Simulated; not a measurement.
# CsF3Hg, r2SCANh: a self-consistent calculation at fixed positions

Program: an electronic-structure code (development build), plane waves with its own PAW datasets. The cell is a crystal's, with a point defect. It was generated, and needn't be a real material.

## Input

Lengths are in Å, energies in eV and positions fractional. Keys for the starting density, mixing and convergence are left out.

```yaml
crystal:
  lattice:
    - [4.639782, 0.007466, 0.035824]
    - [0.007466, 4.523647, -0.042485]
    - [0.035824, -0.042485, 4.507299]
  atoms:
    - { symbol: Cs, position: [0.001267, 0.971243, 0.924585] }
    - { symbol: F, position: [0.540443, 0.461201, 0.471855] }
    - { symbol: Hg, position: [0.014242, 0.437579, 0.453236] }
    - { symbol: F, position: [0.466882, 0.973291, 0.4908] }
    - { symbol: F, position: [0.541337, 0.4887, 0.032648] }
kpoints:
  mp_grid: { grid: [2, 2, 2], shift: [0, 0, 0] }
magnetization:
  spin_polarized: false
scf:
  occupations: { method: fermi_dirac, width: 0.09 }
hamiltonian:
  pseudopotentials: { kind: paw }
  xc: r2scanh
basis:
  ecutwfc: 500
```

## Result

The hybrid ran on the mesh above. Its free energy and density were then corrected to a 4×4×4 mesh, by adding the change that an r2SCAN run showed between the two meshes.

- Free energy: -21937.1638 eV per cell, -4387.4328 eV per atom (its zero depends on the PAW datasets)
- Valence electrons: 50
- k-points at the start of the run: 8
- Spin: not polarised

Electrons near each atom are the smooth valence density's integral over a sphere (radii in Å: Cs 1.40, F 0.96, Hg 1.40). The spheres may overlap, only waves up to 11 Å⁻¹ are summed, and the values aren't ionic charges.

| Atom | Electrons |
|---|---|
| Cs 1 | 6.69 |
| F 2 | 6.58 |
| Hg 3 | 18.35 |
| F 4 | 6.63 |
| F 5 | 6.59 |

Long-wave Fourier components of the smooth valence density, as the integral over the cell of the density times exp(-iG·r), in electrons:

| h k l | d, Å | Re | Im |
|---|---|---|---|
| 1 0 0 | 4.639 | 2.41 | 0.45 |
| 0 1 0 | 4.523 | -15.5 | -6.00 |
| 0 0 1 | 4.506 | -16.8 | -4.92 |
| 1 0 1 | 3.258 | -3.84 | 2.52 |
| 1 1 0 | 3.244 | -3.36 | -6.68 |
| 1 -1 0 | 3.233 | -3.77 | 0.69 |
| 0 1 -1 | 3.223 | 10.7 | -1.46 |
| 1 0 -1 | 3.207 | -4.12 | 2.22 |
| 0 1 1 | 3.163 | 6.55 | 11.9 |
| 1 -1 1 | 2.658 | 17.9 | -1.95 |
| 1 1 -1 | 2.636 | 18.2 | 2.07 |
| 1 1 1 | 2.630 | 15.3 | 6.97 |
| 1 -1 -1 | 2.597 | 15.7 | -6.61 |
| 2 0 0 | 2.320 | 23.2 | -4.39 |

This state isn't known to be the ground state.
